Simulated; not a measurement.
# Co2N4C2, a composed functional +U: a self-consistent calculation at fixed positions

Program: an electronic-structure code (development build), plane waves with its own PAW datasets. The cell is strained, with displaced atoms. It was generated, and needn't be a real material.

## Input

Lengths are in Å, energies in eV and positions fractional. Keys for the starting density, mixing and convergence are left out.

```yaml
crystal:
  lattice:
    - [1.636293, 2.842186, -0.018531]
    - [-1.534715, 2.783539, -0.022673]
    - [0.012107, -0.069526, 9.437578]
  atoms:
    - { symbol: Co, position: [0.973272, 0.034956, 0.514755] }
    - { symbol: Co, position: [0.023146, 0.001066, 0.992591] }
    - { symbol: "N", position: [0.67458, 0.643341, 0.376414] }
    - { symbol: "N", position: [0.288645, 0.36917, 0.876173] }
    - { symbol: "N", position: [0.656371, 0.707324, 0.112561] }
    - { symbol: "N", position: [0.309714, 0.329044, 0.602546] }
    - { symbol: C, position: [0.694313, 0.677341, 0.241684] }
    - { symbol: C, position: [0.316167, 0.312107, 0.746106] }
kpoints:
  mp_grid: { grid: [6, 7, 2], shift: [0.5, 0.5, 0.5] }
magnetization:
  spin_polarized: false
scf:
  occupations: { method: fermi_dirac }
  lower_state_search: "off"
hamiltonian:
  pseudopotentials: { kind: paw }
  xc: { exchange: r2scan, correlation: pbe }
  hubbard:
    projectors: all-electron-ortho-atomic
    sites: [{ species: C, l: p, u_eff: 3.39 }]
basis:
  ecutwfc: 500
```

## Result

- Free energy: -12296.4622 eV per cell, -1537.0578 eV per atom (its zero depends on the PAW datasets)
- Energy extrapolated to zero smearing: -12296.3759 eV per cell
- Valence electrons: 62
- k-points at the start of the run: 42
- Spin: not polarised

Electrons near each atom are the smooth valence density's integral over a sphere (radii in Å: Co 1.39, N 1.02, C 1.06). The spheres may overlap, only waves up to 11 Å⁻¹ are summed, and the values aren't ionic charges.

| Atom | Electrons |
|---|---|
| Co 1 | 16.70 |
| Co 2 | 16.54 |
| N 3 | 5.21 |
| N 4 | 5.34 |
| N 5 | 5.38 |
| N 6 | 5.19 |
| C 7 | 5.03 |
| C 8 | 4.82 |

Eigenvalues of the Hubbard occupation matrices (for one spin):

- C 7 2p: 0.44 0.44 0.48
- C 8 2p: 0.45 0.46 0.47

Long-wave Fourier components of the smooth valence density, as the integral over the cell of the density times exp(-iG·r), in electrons:

| h k l | d, Å | Re | Im |
|---|---|---|---|
| 0 0 1 | 9.437 | -0.05 | 2.02 |
| 0 0 2 | 4.718 | 25.2 | -1.57 |
| 0 0 3 | 3.146 | -0.39 | 5.54 |
| 1 1 0 | 2.811 | 14.1 | -2.71 |
| 1 0 0 | 2.805 | 17.2 | -0.26 |
| 0 1 0 | 2.719 | 15.6 | -2.27 |
| 1 1 -1 | 2.705 | 8.94 | -2.59 |
| 1 0 -1 | 2.692 | -10.6 | -5.87 |
| 1 0 1 | 2.685 | 10.9 | -0.98 |
| 1 1 1 | 2.683 | -9.59 | 0.37 |
| 0 1 -1 | 2.619 | -9.43 | 2.42 |
| 0 1 1 | 2.606 | 10.8 | 4.91 |
| 1 1 -2 | 2.431 | 23.1 | -1.97 |
| 1 0 -2 | 2.416 | 21.6 | 0.20 |

This state isn't known to be the ground state. Spin polarisation was switched off, and a magnetic state may lie much lower.
